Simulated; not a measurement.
# O2Zn2F2Ca2, r2SCAN: a self-consistent calculation at fixed positions

Program: an electronic-structure code (development build), plane waves with its own PAW datasets. The cell is a known structure type with other elements put in, at an estimated volume. It was generated, and needn't be a real material.

## Input

Lengths are in Å, energies in eV and positions fractional. Keys for the starting density, mixing and convergence are left out.

```yaml
crystal:
  lattice:
    - [2.469446, 2.469446, 0.0]
    - [2.469446, -2.469446, 0.0]
    - [0.0, 0.0, -12.522302]
  atoms:
    - { symbol: O, position: [0.25, 0.25, 0.0] }
    - { symbol: O, position: [0.75, 0.75, 0.0] }
    - { symbol: Zn, position: [0.25, 0.75, 0.9051] }
    - { symbol: Zn, position: [0.75, 0.25, 0.0949] }
    - { symbol: F, position: [0.25, 0.25, 0.5] }
    - { symbol: F, position: [0.75, 0.75, 0.5] }
    - { symbol: Ca, position: [0.25, 0.75, 0.5994] }
    - { symbol: Ca, position: [0.75, 0.25, 0.4006] }
kpoints:
  mp_grid: { grid: [5, 5, 2], shift: [0.0, 0.0, 0.5] }
magnetization:
  spin_polarized: false
scf:
  occupations: { method: fermi_dirac, width: 0.1322 }
  lower_state_search: "off"
hamiltonian:
  pseudopotentials: { kind: paw }
  xc: r2scan
basis:
  ecutwfc: 500
```

## Result

- Free energy: -13052.2807 eV per cell, -1631.5351 eV per atom (its zero depends on the PAW datasets)
- Energy extrapolated to zero smearing: -13052.1496 eV per cell
- Valence electrons: 70
- k-points at the start of the run: 6
- Spin: not polarised

Electrons near each atom are the smooth valence density's integral over a sphere (radii in Å: O 0.95, Zn 1.40, F 0.96, Ca 1.40). The spheres may overlap, only waves up to 11 Å⁻¹ are summed, and the values aren't ionic charges.

| Atom | Electrons |
|---|---|
| O 1 | 5.57 |
| O 2 | 5.57 |
| Zn 3 | 11.13 |
| Zn 4 | 11.13 |
| F 5 | 6.86 |
| F 6 | 6.86 |
| Ca 7 | 8.73 |
| Ca 8 | 8.73 |

Long-wave Fourier components of the smooth valence density, as its integral over the cell times exp(-iG·r), in electrons:

| h k l | d, Å | Re | Im |
|---|---|---|---|
| 0 0 1 | 12.522 | 2.06 | 0.00 |
| 0 0 2 | 6.261 | 37.8 | 0.00 |
| 0 0 3 | 4.174 | -1.97 | 0.00 |
| 0 1 1 | 3.364 | -17.0 | 0.00 |
| 0 1 -1 | 3.364 | 17.0 | 0.00 |
| 1 0 1 | 3.364 | 17.0 | 0.00 |
| 1 0 -1 | 3.364 | -17.0 | 0.00 |
| 0 0 4 | 3.131 | -1.03 | 0.00 |
| 0 1 2 | 3.050 | -4.91 | 0.00 |
| 0 1 -2 | 3.050 | 4.91 | 0.00 |
| 1 0 2 | 3.050 | 4.91 | 0.00 |
| 1 0 -2 | 3.050 | -4.91 | 0.00 |
| 0 1 3 | 2.679 | -25.2 | 0.00 |
| 0 1 -3 | 2.679 | 25.2 | 0.00 |

This state isn't known to be the ground state.
